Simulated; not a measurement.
# Ti2Ta2Er2, a composed functional: a self-consistent calculation at fixed positions

Program: an electronic-structure code (development build), plane waves with its own PAW datasets. The cell is a known structure type with other elements put in, then strained and with its atoms displaced. It was generated, and needn't be a real material.

## Input

Lengths are in Å, energies in eV and positions fractional. Keys for the starting density, mixing and convergence are left out.

```yaml
crystal:
  lattice:
    - [4.063067, -0.103123, -0.001116]
    - [-0.103123, 4.111503, -0.096015]
    - [-0.0021, -0.180576, 7.819001]
  atoms:
    - { symbol: Ti, position: [0.694428, 0.268887, 0.986995] }
    - { symbol: Ti, position: [0.266979, 0.829903, 0.02471] }
    - { symbol: Ta, position: [0.147697, 0.308397, 0.274807] }
    - { symbol: Ta, position: [0.720366, 0.727703, 0.756642] }
    - { symbol: Er, position: [0.206239, 0.278032, 0.682424] }
    - { symbol: Er, position: [0.673176, 0.744292, 0.30439] }
kpoints:
  mp_grid: { grid: [5, 5, 3], shift: [0.0, 0.0, 0.0] }
magnetization:
  spin_polarized: false
scf:
  occupations: { method: fermi_dirac, width: 0.0512 }
  lower_state_search: "off"
hamiltonian:
  pseudopotentials: { kind: paw }
  xc: { exchange: { rpbe: 0.35, b88: 0.65 }, correlation: pbe }
basis:
  ecutwfc: 420
```

## Result

- Free energy: -49147.9807 eV per cell, -8191.3301 eV per atom (its zero depends on the PAW datasets)
- Energy extrapolated to zero smearing: -49147.8185 eV per cell
- Valence electrons: 94
- k-points at the start of the run: 38
- Spin: not polarised

Electrons near each atom are the smooth valence density's integral over a sphere (radii in Å: Ti 1.40, Ta 1.40, Er 1.40). The spheres may overlap, only waves up to 11 Å⁻¹ are summed, and the values aren't ionic charges.

| Atom | Electrons |
|---|---|
| Ti 1 | 11.08 |
| Ti 2 | 11.04 |
| Ta 3 | 11.27 |
| Ta 4 | 11.29 |
| Er 5 | 20.22 |
| Er 6 | 20.32 |

Long-wave Fourier components of the smooth valence density, as its integral over the cell times exp(-iG·r), in electrons:

| h k l | d, Å | Re | Im |
|---|---|---|---|
| 0 0 1 | 7.813 | 5.35 | -1.31 |
| 0 1 0 | 4.104 | -4.81 | -0.28 |
| 1 0 0 | 4.059 | -3.72 | -0.20 |
| 0 0 2 | 3.906 | -23.9 | 0.11 |
| 0 1 -1 | 3.705 | -11.7 | 2.65 |
| 1 0 -1 | 3.605 | -15.5 | -2.25 |
| 1 0 1 | 3.599 | 7.87 | 7.36 |
| 0 1 1 | 3.566 | 21.1 | 0.54 |
| 1 -1 0 | 2.962 | 22.6 | 12.2 |
| 0 1 -2 | 2.898 | 22.8 | -2.99 |
| 1 0 -2 | 2.818 | 17.3 | 4.03 |
| 1 1 0 | 2.816 | -25.0 | -14.2 |
| 1 0 2 | 2.811 | -22.9 | -8.26 |
| 1 -1 1 | 2.799 | -17.1 | -8.01 |

This state isn't known to be the ground state.
